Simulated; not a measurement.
# Rh2Tl2, PBE: a self-consistent calculation at fixed positions

Program: an electronic-structure code (development build), plane waves with its own PAW datasets. The cell is a known structure type with other elements put in, then strained and with its atoms displaced. It was generated, and needn't be a real material.

## Input

Lengths are in Å, energies in eV and positions fractional. Keys for the starting density, mixing and convergence are left out.

```yaml
crystal:
  lattice:
    - [3.982175, -0.000276, -0.000464]
    - [-1.991326, 3.449194, 0.000178]
    - [-0.000642, -8.6e-05, 5.509052]
  atoms:
    - { symbol: Rh, position: [0.004674, 0.033999, 0.987456] }
    - { symbol: Rh, position: [0.01477, 0.000679, 0.487661] }
    - { symbol: Tl, position: [0.359159, 0.679317, 0.258339] }
    - { symbol: Tl, position: [0.646608, 0.314898, 0.743108] }
kpoints:
  mp_grid: { grid: [5, 5, 3], shift: [0.0, 0.0, 0.0] }
magnetization:
  spin_polarized: false
scf:
  occupations: { method: fermi_dirac }
  lower_state_search: "off"
hamiltonian:
  pseudopotentials: { kind: paw }
  xc: pbe
basis:
  ecutwfc: 420
```

## Result

- Free energy: -35692.4884 eV per cell, -8923.1221 eV per atom (its zero depends on the PAW datasets)
- Energy extrapolated to zero smearing: -35692.4277 eV per cell
- Valence electrons: 60
- k-points at the start of the run: 38
- Spin: not polarised

Electrons near each atom are the smooth valence density's integral over a sphere (radii in Å: Rh 1.40, Tl 1.40). The spheres may overlap, only waves up to 11 Å⁻¹ are summed, and the values aren't ionic charges.

| Atom | Electrons |
|---|---|
| Rh 1 | 16.40 |
| Rh 2 | 16.48 |
| Tl 3 | 11.56 |
| Tl 4 | 11.57 |

Long-wave Fourier components of the smooth valence density, as its integral over the cell times exp(-iG·r), in electrons:

| h k l | d, Å | Re | Im |
|---|---|---|---|
| 0 0 1 | 5.509 | -1.00 | 0.02 |
| 0 1 0 | 3.449 | 17.1 | -2.72 |
| 1 -1 0 | 3.449 | 16.4 | 1.41 |
| 1 0 0 | 3.449 | 14.0 | -1.29 |
| 1 -1 -1 | 2.924 | -11.5 | 3.22 |
| 0 1 -1 | 2.923 | -12.3 | -2.46 |
| 1 0 -1 | 2.923 | 10.9 | 0.51 |
| 0 1 1 | 2.923 | 12.3 | -2.02 |
| 1 -1 1 | 2.923 | 11.8 | 2.37 |
| 1 0 1 | 2.923 | -10.1 | 0.92 |
| 0 0 2 | 2.755 | 7.14 | 3.22 |
| 1 -1 -2 | 2.152 | 19.4 | -1.71 |
| 1 0 -2 | 2.152 | 19.2 | -3.27 |
| 0 1 -2 | 2.152 | 18.6 | -3.80 |

This state isn't known to be the ground state.
